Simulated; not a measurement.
# Ge2Ti2Y2, r2SCAN: a self-consistent calculation at fixed positions

Program: an electronic-structure code (development build), plane waves with its own PAW datasets. The cell matches entry 1521602 of the Crystallography Open Database, at 1.022 times its volume per atom.

## Input

Lengths are in Å, energies in eV and positions fractional. Keys for the starting density, mixing and convergence are left out.

```yaml
crystal:
  lattice:
    - [0.0, 4.077802, 0.0]
    - [4.077802, 0.0, 0.0]
    - [2.038901, 2.038901, -7.683267]
  atoms:
    - { symbol: Ge, position: [0.136, 0.136, 0.728] }
    - { symbol: Ge, position: [0.864, 0.864, 0.272] }
    - { symbol: Ti, position: [0.5, 0.0, 0.0] }
    - { symbol: Ti, position: [0.0, 0.5, 0.0] }
    - { symbol: "Y", position: [0.333, 0.333, 0.334] }
    - { symbol: "Y", position: [0.667, 0.667, 0.666] }
kpoints:
  mp_grid: { grid: [5, 5, 3], shift: [0.5, 0.5, 0.0] }
magnetization:
  spin_polarized: false
scf:
  occupations: { method: fermi_dirac }
  lower_state_search: "off"
hamiltonian:
  pseudopotentials: { kind: paw }
  xc: r2scan
basis:
  ecutwfc: 500
```

## Result

- Free energy: -21338.2961 eV per cell, -3556.3827 eV per atom (its zero depends on the PAW datasets)
- Energy extrapolated to zero smearing: -21338.1652 eV per cell
- Valence electrons: 74
- k-points at the start of the run: 24
- Spin: not polarised

Electrons near each atom are the smooth valence density's integral over a sphere (radii in Å: Ge 1.40, Ti 1.40, Y 1.40). The spheres may overlap, only waves up to 11 Å⁻¹ are summed, and the values aren't ionic charges.

| Atom | Electrons |
|---|---|
| Ge 1 | 13.16 |
| Ge 2 | 13.16 |
| Ti 3 | 10.74 |
| Ti 4 | 10.74 |
| Y 5 | 8.86 |
| Y 6 | 8.86 |

Long-wave Fourier components of the smooth valence density, as its integral over the cell times exp(-iG·r), in electrons:

| h k l | d, Å | Re | Im |
|---|---|---|---|
| 0 0 1 | 7.683 | 8.70 | 0.00 |
| 0 1 0 | 3.941 | 7.73 | 0.00 |
| 0 1 1 | 3.941 | 7.73 | 0.00 |
| 1 0 0 | 3.941 | 7.73 | 0.00 |
| 1 0 1 | 3.941 | 7.73 | 0.00 |
| 0 0 2 | 3.842 | -10.7 | 0.00 |
| 0 1 2 | 3.190 | -5.83 | 0.00 |
| 0 1 -1 | 3.190 | -5.83 | 0.00 |
| 1 0 2 | 3.190 | -5.83 | 0.00 |
| 1 0 -1 | 3.190 | -5.83 | 0.00 |
| 1 1 1 | 2.883 | 15.0 | 0.00 |
| 1 -1 0 | 2.883 | 15.0 | 0.00 |
| 1 1 0 | 2.700 | -20.3 | 0.00 |
| 1 1 2 | 2.700 | -20.3 | 0.00 |

This state isn't known to be the ground state.
